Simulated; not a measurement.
# In2Te2S, r2SCAN: a self-consistent calculation at fixed positions

Program: an electronic-structure code (development build), plane waves with its own PAW datasets. The cell is a known structure type with other elements put in, at an estimated volume, with no exact symmetry. It was generated, and needn't be a real material.

## Input

Lengths are in Å, energies in eV and positions fractional. Keys for the starting density, mixing and convergence are left out.

```yaml
crystal:
  lattice:
    - [4.13539312, -0.02126167, 0.0067977]
    - [-2.08610931, 3.59298481, -0.01791543]
    - [-2.0579606, 1.16560283, 9.61960333]
  atoms:
    - { symbol: In, position: [0.126156, 0.907299, 0.32163] }
    - { symbol: In, position: [0.878963, 0.108678, 0.676974] }
    - { symbol: Te, position: [0.708449, 0.274719, 0.157905] }
    - { symbol: Te, position: [0.294966, 0.683672, 0.835732] }
    - { symbol: S, position: [0.506101, 0.492525, 0.503983] }
kpoints:
  mp_grid: { grid: [5, 5, 2], shift: [0.0, 0.5, 0.5] }
magnetization:
  spin_polarized: false
scf:
  occupations: { method: methfessel_paxton, width: 0.029 }
  lower_state_search: "off"
hamiltonian:
  pseudopotentials: { kind: paw }
  xc: r2scan
basis:
  ecutwfc: 500
```

## Result

- Free energy: -26121.0005 eV per cell, -5224.2001 eV per atom (its zero depends on the PAW datasets)
- Energy extrapolated to zero smearing: -26121.0006 eV per cell
- Valence electrons: 64
- k-points at the start of the run: 25
- Spin: not polarised

Electrons near each atom are the smooth valence density's integral over a sphere (radii in Å: In 1.40, Te 1.40, S 1.32). The spheres may overlap, only waves up to 11 Å⁻¹ are summed, and the values aren't ionic charges.

| Atom | Electrons |
|---|---|
| In 1 | 11.30 |
| In 2 | 11.35 |
| Te 3 | 14.14 |
| Te 4 | 14.18 |
| S 5 | 5.22 |

Long-wave Fourier components of the smooth valence density, as its integral over the cell times exp(-iG·r), in electrons:

| h k l | d, Å | Re | Im |
|---|---|---|---|
| 0 0 1 | 9.628 | -0.21 | 0.41 |
| 0 0 2 | 4.814 | -19.3 | -0.77 |
| 1 -1 -1 | 3.567 | 10.6 | 0.62 |
| 0 1 0 | 3.558 | 4.36 | -1.62 |
| 1 0 0 | 3.538 | 3.04 | -0.01 |
| 1 -1 0 | 3.496 | -11.8 | 2.34 |
| 0 1 1 | 3.470 | -13.8 | -3.11 |
| 1 0 -1 | 3.463 | -11.6 | 0.46 |
| 0 1 -1 | 3.219 | 2.16 | 2.48 |
| 1 -1 -2 | 3.211 | 5.69 | -3.53 |
| 0 0 3 | 3.209 | -7.07 | -0.75 |
| 1 0 1 | 3.196 | 1.49 | 0.10 |
| 1 -1 1 | 3.063 | -34.4 | 1.81 |
| 1 0 -2 | 3.036 | -31.9 | 1.06 |

This state isn't known to be the ground state.
